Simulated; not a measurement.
# Bi2W, a composed functional: a self-consistent calculation at fixed positions

Program: an electronic-structure code (development build), plane waves with its own PAW datasets. The cell is a known structure type with other elements put in, at an estimated volume. It was generated, and needn't be a real material.

## Input

Lengths are in Å, energies in eV and positions fractional. Keys for the starting density, mixing and convergence are left out.

```yaml
crystal:
  lattice:
    - [0.0, 3.18588786, 3.18588786]
    - [3.18588786, 0.0, 3.18588786]
    - [3.18588786, 3.18588786, 0.0]
  atoms:
    - { symbol: Bi, position: [0.25, 0.25, 0.25] }
    - { symbol: Bi, position: [0.75, 0.75, 0.75] }
    - { symbol: W, position: [0.0, 0.0, 0.0] }
kpoints:
  mp_grid: { grid: [5, 5, 5], shift: [0.0, 0.0, 0.0] }
magnetization:
  spin_polarized: false
scf:
  occupations: { method: fermi_dirac }
  lower_state_search: "off"
hamiltonian:
  pseudopotentials: { kind: paw }
  xc: { exchange: rpbe, correlation: vwn5 }
basis:
  ecutwfc: 420
```

## Result

- Free energy: -35501.3257 eV per cell, -11833.7752 eV per atom (its zero depends on the PAW datasets)
- Energy extrapolated to zero smearing: -35501.2694 eV per cell
- Valence electrons: 44
- k-points at the start of the run: 10
- Spin: not polarised

Electrons near each atom are the smooth valence density's integral over a sphere (radii in Å: Bi 1.40, W 1.40). The spheres may overlap, only waves up to 11 Å⁻¹ are summed, and the values aren't ionic charges.

| Atom | Electrons |
|---|---|
| Bi 1 | 13.23 |
| Bi 2 | 13.23 |
| W 3 | 12.86 |

Long-wave Fourier components of the smooth valence density, as its integral over the cell times exp(-iG·r), in electrons:

| h k l | d, Å | Re | Im |
|---|---|---|---|
| 0 0 1 | 3.679 | 9.14 | 0.00 |
| 0 1 0 | 3.679 | 9.14 | 0.00 |
| 1 0 0 | 3.679 | 9.14 | 0.00 |
| 1 1 1 | 3.679 | 9.14 | 0.00 |
| 0 1 1 | 3.186 | -8.92 | 0.00 |
| 1 0 1 | 3.186 | -8.92 | 0.00 |
| 1 1 0 | 3.186 | -8.92 | 0.00 |
| 0 1 -1 | 2.253 | 15.7 | 0.00 |
| 1 0 -1 | 2.253 | 15.7 | 0.00 |
| 1 1 2 | 2.253 | 15.7 | 0.00 |
| 1 2 1 | 2.253 | 15.7 | 0.00 |
| 1 -1 0 | 2.253 | 15.7 | 0.00 |
| 2 1 1 | 2.253 | 15.7 | 0.00 |
| 0 1 2 | 1.921 | 3.55 | 0.00 |

This state isn't known to be the ground state.
